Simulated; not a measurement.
# V2C2O6, LDA +U: a self-consistent calculation at fixed positions

Program: an electronic-structure code (development build), plane waves with its own PAW datasets. The cell is a known structure type with other elements put in, at an estimated volume. It was generated, and needn't be a real material.

## Input

Lengths are in Å, energies in eV and positions fractional. Keys for the starting density, mixing and convergence are left out.

```yaml
crystal:
  lattice:
    - [2.17849074, 3.77325368, 0.0]
    - [-2.17849074, 3.77325368, 0.0]
    - [0.0, -2.51550245, 4.16854921]
  atoms:
    - { symbol: V, position: [0.0, 0.0, 0.0] }
    - { symbol: V, position: [0.5, 0.5, 0.5] }
    - { symbol: C, position: [0.25, 0.25, 0.75] }
    - { symbol: C, position: [0.75, 0.75, 0.25] }
    - { symbol: O, position: [0.5396, 0.9604, 0.75] }
    - { symbol: O, position: [0.25, 0.5396, 0.75] }
    - { symbol: O, position: [0.9604, 0.25, 0.75] }
    - { symbol: O, position: [0.4604, 0.0396, 0.25] }
    - { symbol: O, position: [0.75, 0.4604, 0.25] }
    - { symbol: O, position: [0.0396, 0.75, 0.25] }
kpoints:
  mp_grid: { grid: [5, 5, 4], shift: [0.5, 0.5, 0.0] }
magnetization:
  spin_polarized: false
scf:
  occupations: { method: methfessel_paxton, width: 0.036 }
hamiltonian:
  pseudopotentials: { kind: paw }
  xc: lda
  hubbard:
    projectors: all-electron-ortho-atomic
    sites: [{ species: V, l: d, u_eff: 4.11 }]
basis:
  ecutwfc: 420
```

## Result

- Free energy: -9526.3751 eV per cell, -952.6375 eV per atom (its zero depends on the PAW datasets)
- Energy extrapolated to zero smearing: -9526.3752 eV per cell
- Valence electrons: 70
- k-points at the start of the run: 51 (the crystal's symmetry wasn't imposed)
- Spin: not polarised

Electrons near each atom are the smooth valence density's integral over a sphere (radii in Å: V 1.40, C 1.06, O 0.95). The spheres may overlap, only waves up to 11 Å⁻¹ are summed, and the values aren't ionic charges.

| Atom | Electrons |
|---|---|
| V 1 | 14.26 |
| V 2 | 14.27 |
| C 3 | 6.37 |
| C 4 | 6.37 |
| O 5 | 6.19 |
| O 6 | 6.19 |
| O 7 | 6.19 |
| O 8 | 6.19 |
| O 9 | 6.19 |
| O 10 | 6.19 |

Eigenvalues of the Hubbard occupation matrices (for one spin):

- V 1 3d: 0.16 0.21 0.23 0.32 0.91
- V 2 3d: 0.16 0.21 0.23 0.34 0.90

Long-wave Fourier components of the smooth valence density, as its integral over the cell times exp(-iG·r), in electrons:

| h k l | d, Å | Re | Im |
|---|---|---|---|
| 0 1 -1 | 3.231 | 8.36 | 0.00 |
| 1 0 -1 | 3.231 | 8.65 | 0.00 |
| 1 1 0 | 3.231 | 8.36 | 0.00 |
| 0 1 1 | 2.407 | 21.1 | 0.00 |
| 1 0 1 | 2.407 | 20.8 | 0.00 |
| 1 1 -2 | 2.407 | 21.1 | 0.00 |
| 1 -1 0 | 2.179 | 6.05 | 0.00 |
| 1 2 -1 | 2.179 | 5.82 | 0.00 |
| 2 1 -1 | 2.179 | 6.04 | 0.00 |
| 0 1 -2 | 2.085 | 0.16 | 0.00 |
| 1 1 1 | 2.085 | -0.23 | 0.00 |
| 0 0 2 | 2.084 | -9.39 | 0.00 |
| 1 -1 1 | 1.931 | -13.9 | 0.00 |
| 1 -1 -1 | 1.931 | 14.2 | 0.00 |

This state isn't known to be the ground state.
